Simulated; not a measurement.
# Cl4Br2, a composed functional: a self-consistent calculation at fixed positions

Program: an electronic-structure code (development build), plane waves with its own PAW datasets. The cell is a known structure type with other elements put in, at an estimated volume, with no exact symmetry. It was generated, and needn't be a real material.

## Input

Lengths are in Å, energies in eV and positions fractional. Keys for the starting density, mixing and convergence are left out.

```yaml
crystal:
  lattice:
    - [-0.07548114, -0.10402774, 5.90755447]
    - [5.94548361, 0.03626139, -0.07631799]
    - [3.04412623, 5.62633437, -3.08952537]
  atoms:
    - { symbol: Cl, position: [0.090444, 0.085983, 0.219276] }
    - { symbol: Cl, position: [0.865554, 0.904988, 0.759388] }
    - { symbol: Cl, position: [0.381254, 0.316177, 0.777467] }
    - { symbol: Cl, position: [0.635551, 0.691835, 0.240244] }
    - { symbol: Br, position: [0.223659, 0.991501, 0.998123] }
    - { symbol: Br, position: [0.747474, 0.012504, 0.993127] }
kpoints:
  mp_grid: { grid: [4, 4, 3], shift: [0.0, 0.0, 0.0] }
magnetization:
  spin_polarized: false
scf:
  occupations: { method: tetrahedron }
  lower_state_search: "off"
hamiltonian:
  pseudopotentials: { kind: paw }
  xc: { exchange: { b88: 0.25, rpw86: 0.75 }, correlation: vwn5 }
basis:
  ecutwfc: 420
```

## Result

- Free energy: -10134.8412 eV per cell, -1689.1402 eV per atom (its zero depends on the PAW datasets)
- Valence electrons: 42
- k-points at the start of the run: 26
- Spin: not polarised

Electrons near each atom are the smooth valence density's integral over a sphere (radii in Å: Cl 1.28, Br 1.40). The spheres may overlap, only waves up to 11 Å⁻¹ are summed, and the values aren't ionic charges.

| Atom | Electrons |
|---|---|
| Cl 1 | 6.36 |
| Cl 2 | 6.27 |
| Cl 3 | 6.24 |
| Cl 4 | 6.23 |
| Br 5 | 6.37 |
| Br 6 | 6.50 |

Long-wave Fourier components of the smooth valence density, as its integral over the cell times exp(-iG·r), in electrons:

| h k l | d, Å | Re | Im |
|---|---|---|---|
| 0 0 1 | 5.553 | 13.1 | 0.34 |
| 1 0 -1 | 5.290 | 0.27 | 0.47 |
| 0 1 1 | 5.266 | 15.0 | -1.05 |
| 0 1 0 | 5.216 | 15.0 | 0.29 |
| 1 0 0 | 5.139 | 1.42 | 1.63 |
| 1 -1 -1 | 4.242 | 0.14 | -0.06 |
| 1 1 0 | 4.136 | 0.20 | 0.79 |
| 1 -1 -2 | 3.427 | -15.3 | -0.56 |
| 1 1 -1 | 3.344 | 15.7 | 0.57 |
| 1 -1 0 | 3.318 | 15.1 | 0.63 |
| 1 1 1 | 3.292 | -13.5 | -0.67 |
| 1 0 -2 | 3.187 | 0.20 | 0.06 |
| 0 1 2 | 3.159 | 3.31 | -1.50 |
| 0 1 -1 | 3.126 | 3.38 | -0.69 |

This state isn't known to be the ground state.
